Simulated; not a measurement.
# Fe2Cr4O8, a composed functional +U: a self-consistent calculation at fixed positions

Program: an electronic-structure code (development build), plane waves with its own PAW datasets. The cell is strained, with displaced atoms. It was generated, and needn't be a real material.

## Input

Lengths are in Å, energies in eV and positions fractional. Keys for the starting density, mixing and convergence are left out.

```yaml
crystal:
  lattice:
    - [2.799166, -0.044576, 0.010815]
    - [1.473149, -4.765448, -0.023092]
    - [-0.036569, -0.058391, -9.913414]
  atoms:
    - { symbol: Fe, position: [0.118077, 0.76086, 0.749466] }
    - { symbol: Fe, position: [0.915646, 0.199119, 0.262235] }
    - { symbol: Cr, position: [0.285722, 0.26571, 0.920696] }
    - { symbol: Cr, position: [0.635505, 0.703537, 0.440469] }
    - { symbol: Cr, position: [0.672184, 0.771864, 0.087271] }
    - { symbol: Cr, position: [0.278862, 0.28131, 0.572209] }
    - { symbol: O, position: [0.993357, 0.023698, 0.997781] }
    - { symbol: O, position: [0.083447, 0.972262, 0.487674] }
    - { symbol: O, position: [0.539779, 0.032503, 0.762028] }
    - { symbol: O, position: [0.516527, 0.927537, 0.24881] }
    - { symbol: O, position: [0.278719, 0.419828, 0.38941] }
    - { symbol: O, position: [0.751692, 0.50308, 0.87543] }
    - { symbol: O, position: [0.694475, 0.506434, 0.604993] }
    - { symbol: O, position: [0.240057, 0.472137, 0.124383] }
kpoints:
  mp_grid: { grid: [7, 4, 2], shift: [0.0, 0.5, 0.5] }
magnetization:
  spin_polarized: false
scf:
  occupations: { method: fermi_dirac }
  lower_state_search: "off"
hamiltonian:
  pseudopotentials: { kind: paw }
  xc:
    exchange: { pbe: { weight: 1.0, kappa: 0.777, mu: 0.1752 } }
    correlation: lda
  hubbard:
    projectors: all-electron-ortho-atomic
    sites: [{ species: Fe, l: d, u_eff: 5.45 }]
basis:
  ecutwfc: 420
```

## Result

- Free energy: -27097.3469 eV per cell, -1935.5248 eV per atom (its zero depends on the PAW datasets)
- Energy extrapolated to zero smearing: -27097.0878 eV per cell
- Valence electrons: 136
- k-points at the start of the run: 28
- Spin: not polarised

Electrons near each atom are the smooth valence density's integral over a sphere (radii in Å: Fe 1.40, Cr 1.40, O 0.95). The spheres may overlap, only waves up to 11 Å⁻¹ are summed, and the values aren't ionic charges.

| Atom | Electrons |
|---|---|
| Fe 1 | 15.96 |
| Fe 2 | 15.93 |
| Cr 3 | 14.97 |
| Cr 4 | 14.54 |
| Cr 5 | 14.33 |
| Cr 6 | 14.74 |
| O 7 | 5.80 |
| O 8 | 5.79 |
| O 9 | 5.80 |
| O 10 | 5.86 |
| O 11 | 5.79 |
| O 12 | 5.85 |
| O 13 | 5.93 |
| O 14 | 5.69 |

Eigenvalues of the Hubbard occupation matrices (for one spin):

- Fe 1 3d: 0.10 0.21 0.98 0.98 0.99
- Fe 2 3d: 0.08 0.20 0.98 0.98 0.99

Long-wave Fourier components of the smooth valence density, as its integral over the cell times exp(-iG·r), in electrons:

| h k l | d, Å | Re | Im |
|---|---|---|---|
| 0 0 1 | 9.913 | -2.86 | -0.13 |
| 0 0 2 | 4.956 | 2.43 | 1.97 |
| 0 1 0 | 4.741 | 0.08 | -1.45 |
| 0 1 1 | 4.297 | 0.77 | -4.61 |
| 0 1 -1 | 4.257 | 10.7 | 4.46 |
| 0 1 2 | 3.447 | -3.15 | -1.97 |
| 0 1 -2 | 3.405 | -15.9 | -2.10 |
| 0 0 3 | 3.304 | -7.06 | -0.11 |
| 0 1 3 | 2.726 | 52.4 | -7.67 |
| 1 1 0 | 2.707 | -14.1 | -5.74 |
| 0 1 -3 | 2.696 | -45.1 | -6.45 |
| 1 0 0 | 2.661 | 1.64 | -5.39 |
| 1 1 -1 | 2.614 | 9.75 | 5.05 |
| 1 1 1 | 2.609 | -17.7 | 5.80 |

This state isn't known to be the ground state.
